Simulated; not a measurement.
# LaO6C3H3, PBE: a self-consistent calculation at fixed positions

Program: an electronic-structure code (development build), plane waves with its own PAW datasets. The cell is a known structure type with other elements put in, then strained and with its atoms displaced. It was generated, and needn't be a real material.

## Input

Lengths are in Å, energies in eV and positions fractional. Keys for the starting density, mixing and convergence are left out.

```yaml
crystal:
  lattice:
    - [5.394797, 3.181329, 1.398757]
    - [-5.35729, 3.1203, 1.389802]
    - [-0.034099, -6.278992, 1.342744]
  atoms:
    - { symbol: La, position: [0.045819, 0.040303, 0.047536] }
    - { symbol: O, position: [0.178754, 0.174765, 0.769932] }
    - { symbol: O, position: [0.75353, 0.16415, 0.161949] }
    - { symbol: O, position: [0.188475, 0.782944, 0.175635] }
    - { symbol: O, position: [0.475333, 0.478667, 0.729637] }
    - { symbol: O, position: [0.731494, 0.491414, 0.483539] }
    - { symbol: O, position: [0.494311, 0.730743, 0.479517] }
    - { symbol: C, position: [0.455128, 0.456745, 0.932186] }
    - { symbol: C, position: [0.923588, 0.463119, 0.465848] }
    - { symbol: C, position: [0.437319, 0.905068, 0.450147] }
    - { symbol: H, position: [0.69771, 0.694705, 0.217657] }
    - { symbol: H, position: [0.182872, 0.658734, 0.666214] }
    - { symbol: H, position: [0.702812, 0.207851, 0.691059] }
kpoints:
  mp_grid: { grid: [5, 5, 5], shift: [0.5, 0.0, 0.0] }
magnetization:
  spin_polarized: false
scf:
  occupations: { method: fermi_dirac }
  lower_state_search: "off"
hamiltonian:
  pseudopotentials: { kind: paw }
  xc: pbe
basis:
  ecutwfc: 420
```

## Result

- Free energy: -10457.7028 eV per cell, -804.4387 eV per atom (its zero depends on the PAW datasets)
- Energy extrapolated to zero smearing: -10457.7028 eV per cell
- Valence electrons: 62
- k-points at the start of the run: 63
- Spin: not polarised

Electrons near each atom are the smooth valence density's integral over a sphere (radii in Å: La 1.40, O 0.95, C 1.06, H 0.66). The spheres may overlap, only waves up to 11 Å⁻¹ are summed, and the values aren't ionic charges.

| Atom | Electrons |
|---|---|
| La 1 | 8.12 |
| O 2 | 5.96 |
| O 3 | 5.81 |
| O 4 | 5.97 |
| O 5 | 5.77 |
| O 6 | 5.84 |
| O 7 | 5.84 |
| C 8 | 5.10 |
| C 9 | 4.99 |
| C 10 | 5.18 |
| H 11 | 0.87 |
| H 12 | 1.02 |
| H 13 | 0.79 |

Long-wave Fourier components of the smooth valence density, as its integral over the cell times exp(-iG·r), in electrons:

| h k l | d, Å | Re | Im |
|---|---|---|---|
| 1 0 -1 | 5.453 | 5.42 | -1.02 |
| 0 1 -1 | 5.400 | 5.88 | 0.03 |
| 1 -1 0 | 5.376 | 6.37 | -0.44 |
| 1 0 0 | 3.791 | -3.87 | -1.41 |
| 0 1 0 | 3.781 | -2.67 | -0.47 |
| 0 0 1 | 3.769 | -2.92 | -1.19 |
| 1 1 -2 | 3.143 | -9.15 | -0.76 |
| 2 -1 -1 | 3.129 | -8.78 | 1.17 |
| 1 1 -1 | 3.124 | 8.60 | 15.5 |
| 1 -2 1 | 3.098 | -9.00 | -1.12 |
| 1 -1 -1 | 3.090 | 6.57 | -14.3 |
| 1 -1 1 | 3.082 | 6.23 | 14.3 |
| 2 0 -2 | 2.727 | 13.8 | -1.04 |
| 2 0 -1 | 2.711 | -2.01 | -10.6 |

This state isn't known to be the ground state.
